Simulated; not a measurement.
# BiCs2F6Ti, revPBE +U: a self-consistent calculation at fixed positions

Program: an electronic-structure code (development build), plane waves with its own PAW datasets. The cell is a known structure type with other elements put in, at an estimated volume. It was generated, and needn't be a real material.

## Input

Lengths are in Å, energies in eV and positions fractional. Keys for the starting density, mixing and convergence are left out.

```yaml
crystal:
  lattice:
    - [0.0, 4.684987, 4.684987]
    - [4.684987, 0.0, 4.684987]
    - [4.684987, 4.684987, 0.0]
  atoms:
    - { symbol: Bi, position: [0.5, 0.5, 0.5] }
    - { symbol: Cs, position: [0.25, 0.25, 0.25] }
    - { symbol: Cs, position: [0.75, 0.75, 0.75] }
    - { symbol: F, position: [0.782, 0.218, 0.218] }
    - { symbol: F, position: [0.218, 0.782, 0.218] }
    - { symbol: F, position: [0.218, 0.782, 0.782] }
    - { symbol: F, position: [0.782, 0.218, 0.782] }
    - { symbol: F, position: [0.218, 0.218, 0.782] }
    - { symbol: F, position: [0.782, 0.782, 0.218] }
    - { symbol: Ti, position: [0.0, 0.0, 0.0], spin: 1.0 }
kpoints:
  mp_grid: { grid: [4, 4, 4], shift: [0.0, 0.0, 0.0] }
magnetization:
  spin_polarized: true
scf:
  occupations: { method: fermi_dirac }
hamiltonian:
  pseudopotentials: { kind: paw }
  xc: revpbe
  hubbard:
    projectors: all-electron-ortho-atomic
    sites:
      - { species: Ti, l: d, u_eff: 2.48 }
      - { species: F, l: p, u_eff: 0.0 }
    v: [{ species: [Ti, F], l: [d, p], v: 1.36, r_cut: 2.451 }]
basis:
  ecutwfc: 420
```

## Result

- Free energy: -31132.9193 eV per cell, -3113.2919 eV per atom (its zero depends on the PAW datasets)
- Energy extrapolated to zero smearing: -31132.8451 eV per cell
- Valence electrons: 87
- k-points at the start of the run: 36 (the crystal's symmetry wasn't imposed)
- Spin: collinear
- Total spin moment of the cell: about 3.0 μB

Electrons near each atom are the smooth valence density's integral over a sphere (radii in Å: Bi 1.40, Cs 1.40, F 0.96, Ti 1.40). The spheres may overlap, only waves up to 11 Å⁻¹ are summed, and the values aren't ionic charges. The spin moments are the program's own, from other spheres that don't overlap.

| Atom | Electrons | Spin moment, μB |
|---|---|---|
| Bi 1 | 12.63 | 0.53 |
| Cs 2 | 6.71 | 0.02 |
| Cs 3 | 6.71 | 0.02 |
| F 4 | 6.69 | 0.03 |
| F 5 | 6.69 | 0.03 |
| F 6 | 6.69 | 0.03 |
| F 7 | 6.69 | 0.03 |
| F 8 | 6.69 | 0.03 |
| F 9 | 6.69 | 0.03 |
| Ti 10 | 11.17 | 0.79 |

Long-wave Fourier components of the smooth valence density, as its integral over the cell times exp(-iG·r), in electrons:

| h k l | d, Å | Re | Im |
|---|---|---|---|
| 0 0 1 | 5.410 | 5.81 | 0.00 |
| 0 1 0 | 5.410 | 5.81 | 0.00 |
| 1 0 0 | 5.410 | 5.85 | 0.00 |
| 1 1 1 | 5.410 | 5.85 | 0.00 |
| 0 1 1 | 4.685 | 23.2 | 0.00 |
| 1 0 1 | 4.685 | 23.3 | 0.00 |
| 1 1 0 | 4.685 | 23.3 | 0.00 |
| 1 2 1 | 3.313 | 13.8 | 0.00 |
| 2 1 1 | 3.313 | 13.9 | 0.00 |
| 0 1 -1 | 3.313 | 13.8 | 0.00 |
| 1 0 -1 | 3.313 | 13.8 | 0.00 |
| 1 1 2 | 3.313 | 13.8 | 0.00 |
| 1 -1 0 | 3.313 | 13.8 | 0.00 |
| 0 1 2 | 2.825 | -2.36 | 0.00 |

This state isn't known to be the ground state.
